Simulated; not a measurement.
# HSnGaCa, a composed functional: a self-consistent calculation at fixed positions

Program: an electronic-structure code (development build), plane waves with its own PAW datasets. The cell is strained, with displaced atoms. It was generated, and needn't be a real material.

## Input

Lengths are in Å, energies in eV and positions fractional. Keys for the starting density, mixing and convergence are left out.

```yaml
crystal:
  lattice:
    - [2.220337, 3.825584, -0.008528]
    - [-2.234145, 3.833556, 0.014309]
    - [-0.025871, 0.003781, 5.017927]
  atoms:
    - { symbol: H, position: [0.680669, 0.669019, 0.957626] }
    - { symbol: Sn, position: [0.341909, 0.284679, 0.454394] }
    - { symbol: Ga, position: [0.645725, 0.65279, 0.64653] }
    - { symbol: Ca, position: [0.980121, 0.985408, 0.015953] }
kpoints:
  mp_grid: { grid: [3, 3, 2], shift: [0, 0, 0] }
magnetization:
  spin_polarized: false
scf:
  occupations: { method: fermi_dirac }
hamiltonian:
  pseudopotentials: { kind: paw }
  xc:
    exchange: pbe
    correlation: pbe
    exx: [{ coeff: 0.351, omega: 0.931 }, { coeff: 0.085 }]
basis:
  ecutwfc: 420
```

## Result

The hybrid ran on the mesh above. Its free energy and density were then corrected to a 5×5×4 mesh, by adding the change that a PBE run showed between the two meshes.

- Free energy: -11647.7616 eV per cell, -2911.9404 eV per atom (its zero depends on the PAW datasets)
- Valence electrons: 38
- k-points at the start of the run: 10
- Spin: not polarised

Electrons near each atom are the smooth valence density's integral over a sphere (radii in Å: H 0.66, Sn 1.40, Ga 1.40, Ca 1.40). The spheres may overlap, only waves up to 11 Å⁻¹ are summed, and the values aren't ionic charges.

| Atom | Electrons |
|---|---|
| H 1 | 0.70 |
| Sn 2 | 12.34 |
| Ga 3 | 12.23 |
| Ca 4 | 8.34 |

Long-wave Fourier components of the smooth valence density, as its integral over the cell times exp(-iG·r), in electrons:

| h k l | d, Å | Re | Im |
|---|---|---|---|
| 0 0 1 | 5.018 | -9.13 | 5.19 |
| 0 1 0 | 3.857 | -1.85 | 0.03 |
| 1 0 0 | 3.845 | -5.42 | 1.41 |
| 1 1 0 | 3.829 | -4.03 | -1.93 |
| 0 1 1 | 3.072 | 1.74 | 0.01 |
| 1 0 -1 | 3.064 | 20.9 | 7.36 |
| 1 1 1 | 3.046 | 21.2 | -0.88 |
| 0 1 -1 | 3.044 | 18.5 | 8.58 |
| 1 1 -1 | 3.042 | 3.31 | 1.48 |
| 1 0 1 | 3.040 | 5.08 | -0.23 |
| 0 0 2 | 2.509 | 8.72 | -4.84 |
| 1 -1 0 | 2.227 | 17.8 | -1.66 |
| 1 2 0 | 2.218 | 16.6 | 6.57 |
| 2 1 0 | 2.212 | 17.2 | 4.99 |

This state isn't known to be the ground state.
